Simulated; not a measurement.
# IrYb, a composed functional: a self-consistent calculation at fixed positions

Program: an electronic-structure code (development build), plane waves with its own PAW datasets. The cell is strained, with displaced atoms. It was generated, and needn't be a real material.

## Input

Lengths are in Å, energies in eV and positions fractional. Keys for the starting density, mixing and convergence are left out.

```yaml
crystal:
  lattice:
    - [3.379139, -0.007207, 0.025488]
    - [-0.007207, 3.446474, 0.005094]
    - [0.025488, 0.005094, 3.423608]
  atoms:
    - { symbol: Ir, position: [0.527897, 0.536011, 0.541885], spin: 1.0 }
    - { symbol: Yb, position: [0.009442, 0.956551, 0.988294], spin: 1.0 }
kpoints:
  mp_grid: { grid: [5, 5, 5], shift: [0, 0, 0] }
magnetization:
  spin_polarized: true
scf:
  occupations: { method: fermi_dirac }
hamiltonian:
  pseudopotentials: { kind: paw }
  xc:
    exchange: hjs_pbesol
    correlation: pbesol
    exx: { coeff: 0.276, omega: 0.212 }
basis:
  ecutwfc: 420
```

## Result

- Free energy: -25549.9543 eV per cell, -12774.9772 eV per atom (its zero depends on the PAW datasets)
- Energy extrapolated to zero smearing: -25549.9543 eV per cell
- Valence electrons: 41
- k-points at the start of the run: 63
- Spin: collinear
- Total spin moment of the cell: about 1.0 μB

Electrons near each atom are the smooth valence density's integral over a sphere (radii in Å: Ir 1.40, Yb 1.40). The spheres may overlap, only waves up to 11 Å⁻¹ are summed, and the values aren't ionic charges. The spin moments are the program's own, from other spheres that don't overlap.

| Atom | Electrons | Spin moment, μB |
|---|---|---|
| Ir 1 | 15.98 | -0.02 |
| Yb 2 | 22.04 | 1.00 |

Long-wave Fourier components of the smooth valence density, as its integral over the cell times exp(-iG·r), in electrons:

| h k l | d, Å | Re | Im |
|---|---|---|---|
| 0 1 0 | 3.446 | 5.87 | 7.34 |
| 0 0 1 | 3.423 | 6.57 | 4.26 |
| 1 0 0 | 3.379 | 6.37 | 0.93 |
| 0 1 1 | 2.432 | 20.0 | 1.08 |
| 0 1 -1 | 2.425 | 21.4 | 3.05 |
| 1 0 1 | 2.423 | 20.9 | -3.09 |
| 1 -1 0 | 2.418 | 20.9 | -4.14 |
| 1 1 0 | 2.408 | 20.6 | -0.06 |
| 1 0 -1 | 2.387 | 21.2 | -1.16 |
| 1 -1 1 | 1.983 | 5.84 | -1.81 |
| 1 1 1 | 1.981 | 6.82 | 6.66 |
| 1 -1 -1 | 1.967 | 5.44 | -6.20 |
| 1 1 -1 | 1.958 | 6.02 | 2.33 |
| 0 2 0 | 1.723 | 12.1 | 3.25 |

This state isn't known to be the ground state.
